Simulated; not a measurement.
# S2Rb2Ge, r2SCAN: a self-consistent calculation at fixed positions

Program: an electronic-structure code (development build), plane waves with its own PAW datasets. The cell is a known structure type with other elements put in, then strained and with its atoms displaced. It was generated, and needn't be a real material.

## Input

Lengths are in Å, energies in eV and positions fractional. Keys for the starting density, mixing and convergence are left out.

```yaml
crystal:
  lattice:
    - [-0.012416, 4.287822, -0.121254]
    - [4.186744, -0.012416, -0.089883]
    - [2.241575, 2.346007, -7.379223]
  atoms:
    - { symbol: S, position: [0.130162, 0.135579, 0.72854] }
    - { symbol: S, position: [0.876066, 0.867771, 0.271518] }
    - { symbol: Rb, position: [0.337994, 0.330169, 0.324026] }
    - { symbol: Rb, position: [0.658553, 0.66108, 0.679304] }
    - { symbol: Ge, position: [0.999407, 0.995025, 0.005725] }
kpoints:
  mp_grid: { grid: [5, 5, 3], shift: [0.0, 0.0, 0.0] }
magnetization:
  spin_polarized: false
scf:
  occupations: { method: fermi_dirac }
  lower_state_search: "off"
hamiltonian:
  pseudopotentials: { kind: paw }
  xc: r2scan
basis:
  ecutwfc: 500
```

## Result

- Free energy: -12671.0722 eV per cell, -2534.2144 eV per atom (its zero depends on the PAW datasets)
- Energy extrapolated to zero smearing: -12671.0372 eV per cell
- Valence electrons: 44
- k-points at the start of the run: 38
- Spin: not polarised

Electrons near each atom are the smooth valence density's integral over a sphere (radii in Å: S 1.32, Rb 1.40, Ge 1.40). The spheres may overlap, only waves up to 11 Å⁻¹ are summed, and the values aren't ionic charges.

| Atom | Electrons |
|---|---|
| S 1 | 5.60 |
| S 2 | 5.71 |
| Rb 3 | 7.57 |
| Rb 4 | 7.57 |
| Ge 5 | 13.58 |

Long-wave Fourier components of the smooth valence density, as its integral over the cell times exp(-iG·r), in electrons:

| h k l | d, Å | Re | Im |
|---|---|---|---|
| 0 0 1 | 7.260 | 4.84 | -0.38 |
| 1 0 1 | 4.173 | 10.0 | -0.46 |
| 0 1 1 | 4.067 | 9.87 | -0.20 |
| 1 0 0 | 4.045 | 10.4 | -0.13 |
| 0 1 0 | 3.975 | 10.4 | 0.15 |
| 0 0 2 | 3.630 | -2.63 | -0.64 |
| 1 0 2 | 3.302 | 14.0 | -0.68 |
| 0 1 2 | 3.235 | 13.9 | -0.28 |
| 1 0 -1 | 3.120 | 13.9 | 0.68 |
| 0 1 -1 | 3.100 | 13.7 | 1.05 |
| 1 -1 0 | 3.004 | 23.2 | -0.45 |
| 1 1 1 | 2.981 | 23.0 | 0.06 |
| 1 1 2 | 2.829 | 5.05 | -0.38 |
| 1 -1 1 | 2.785 | 4.79 | -0.50 |

This state isn't known to be the ground state.
